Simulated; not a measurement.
# RhTe, PBEsol: a self-consistent calculation at fixed positions

Program: an electronic-structure code (development build), plane waves with its own PAW datasets. The cell is a known structure type with other elements put in, at an estimated volume. It was generated, and needn't be a real material.

## Input

Lengths are in Å, energies in eV and positions fractional. Keys for the starting density, mixing and convergence are left out.

```yaml
crystal:
  lattice:
    - [0.0, 2.90374414, 2.90374414]
    - [2.90374414, 0.0, 2.90374414]
    - [2.90374414, 2.90374414, 0.0]
  atoms:
    - { symbol: Rh, position: [0.0, 0.0, 0.0] }
    - { symbol: Te, position: [0.5, 0.5, 0.5] }
kpoints:
  mp_grid: { grid: [5, 5, 5], shift: [0.0, 0.0, 0.0] }
magnetization:
  spin_polarized: false
scf:
  occupations: { method: fermi_dirac }
  lower_state_search: "off"
hamiltonian:
  pseudopotentials: { kind: paw }
  xc: pbesol
basis:
  ecutwfc: 420
```

## Result

- Free energy: -13239.7572 eV per cell, -6619.8786 eV per atom (its zero depends on the PAW datasets)
- Energy extrapolated to zero smearing: -13239.7260 eV per cell
- Valence electrons: 33
- k-points at the start of the run: 10
- Spin: not polarised

Electrons near each atom are the smooth valence density's integral over a sphere (radii in Å: Rh 1.40, Te 1.40). The spheres may overlap, only waves up to 11 Å⁻¹ are summed, and the values aren't ionic charges.

| Atom | Electrons |
|---|---|
| Rh 1 | 15.97 |
| Te 2 | 13.97 |

Long-wave Fourier components of the smooth valence density, as its integral over the cell times exp(-iG·r), in electrons:

| h k l | d, Å | Re | Im |
|---|---|---|---|
| 0 0 1 | 3.353 | 1.46 | 0.00 |
| 0 1 0 | 3.353 | 1.46 | 0.00 |
| 1 0 0 | 3.353 | 1.46 | 0.00 |
| 1 1 1 | 3.353 | 1.46 | 0.00 |
| 0 1 1 | 2.904 | 19.4 | 0.00 |
| 1 0 1 | 2.904 | 19.4 | 0.00 |
| 1 1 0 | 2.904 | 19.4 | 0.00 |
| 0 1 -1 | 2.053 | 13.2 | 0.00 |
| 1 0 -1 | 2.053 | 13.2 | 0.00 |
| 1 1 2 | 2.053 | 13.2 | 0.00 |
| 1 2 1 | 2.053 | 13.2 | 0.00 |
| 1 -1 0 | 2.053 | 13.2 | 0.00 |
| 2 1 1 | 2.053 | 13.2 | 0.00 |
| 0 1 2 | 1.751 | 0.36 | 0.00 |

This state isn't known to be the ground state.
